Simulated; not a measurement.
# Cl6HfTe4, PBEsol: a self-consistent calculation at fixed positions

Program: an electronic-structure code (development build), plane waves with its own PAW datasets. The cell is strained, with displaced atoms. It was generated, and needn't be a real material.

## Input

Lengths are in Å, energies in eV and positions fractional. Keys for the starting density, mixing and convergence are left out.

```yaml
crystal:
  lattice:
    - [6.913194, 0.053759, 0.019907]
    - [0.693086, 6.657631, -0.028142]
    - [2.022002, 1.949596, 7.307015]
  atoms:
    - { symbol: Cl, position: [0.120082, 0.64079, 0.106584] }
    - { symbol: Cl, position: [0.868965, 0.341653, 0.888325] }
    - { symbol: Hf, position: [0.997381, 0.999398, 0.997423] }
    - { symbol: Cl, position: [0.207861, 0.015951, 0.690875] }
    - { symbol: Cl, position: [0.774116, 0.96024, 0.309292] }
    - { symbol: Cl, position: [0.274302, 0.127367, 0.082191] }
    - { symbol: Cl, position: [0.724245, 0.870301, 0.919826] }
    - { symbol: Te, position: [0.489121, 0.428828, 0.289765] }
    - { symbol: Te, position: [0.500888, 0.566146, 0.725334] }
    - { symbol: Te, position: [0.274666, 0.695468, 0.465905] }
    - { symbol: Te, position: [0.724177, 0.340925, 0.531779] }
kpoints:
  mp_grid: { grid: [3, 3, 3], shift: [0.0, 0.0, 0.5] }
magnetization:
  spin_polarized: false
scf:
  occupations: { method: fermi_dirac }
  lower_state_search: "off"
hamiltonian:
  pseudopotentials: { kind: paw }
  xc: pbesol
basis:
  ecutwfc: 420
```

## Result

- Free energy: -49578.8272 eV per cell, -4507.1661 eV per atom (its zero depends on the PAW datasets)
- Energy extrapolated to zero smearing: -49578.8243 eV per cell
- Valence electrons: 132
- k-points at the start of the run: 14
- Spin: not polarised

Electrons near each atom are the smooth valence density's integral over a sphere (radii in Å: Cl 1.28, Hf 1.40, Te 1.40). The spheres may overlap, only waves up to 11 Å⁻¹ are summed, and the values aren't ionic charges.

| Atom | Electrons |
|---|---|
| Cl 1 | 6.21 |
| Cl 2 | 6.24 |
| Hf 3 | 24.01 |
| Cl 4 | 6.23 |
| Cl 5 | 6.21 |
| Cl 6 | 6.19 |
| Cl 7 | 6.21 |
| Te 8 | 14.01 |
| Te 9 | 14.03 |
| Te 10 | 13.98 |
| Te 11 | 14.06 |

Long-wave Fourier components of the smooth valence density, as its integral over the cell times exp(-iG·r), in electrons:

| h k l | d, Å | Re | Im |
|---|---|---|---|
| 0 0 1 | 7.310 | 6.23 | 0.52 |
| 1 0 0 | 6.664 | 0.27 | -0.04 |
| 0 1 0 | 6.438 | -0.81 | 1.68 |
| 1 0 1 | 5.658 | 29.4 | 1.26 |
| 0 1 1 | 5.577 | 34.1 | -1.21 |
| 1 1 1 | 4.842 | 13.2 | 5.12 |
| 1 1 0 | 4.734 | 60.2 | -0.98 |
| 1 -1 0 | 4.533 | 23.9 | -1.55 |
| 1 0 -1 | 4.418 | 38.9 | 0.05 |
| 0 1 -1 | 4.322 | 35.4 | -0.72 |
| 1 -1 -1 | 3.873 | 32.1 | 2.30 |
| 1 -1 1 | 3.833 | 27.4 | 3.39 |
| 0 0 2 | 3.655 | 19.2 | 2.77 |
| 1 0 2 | 3.595 | 24.4 | -0.88 |

This state isn't known to be the ground state.
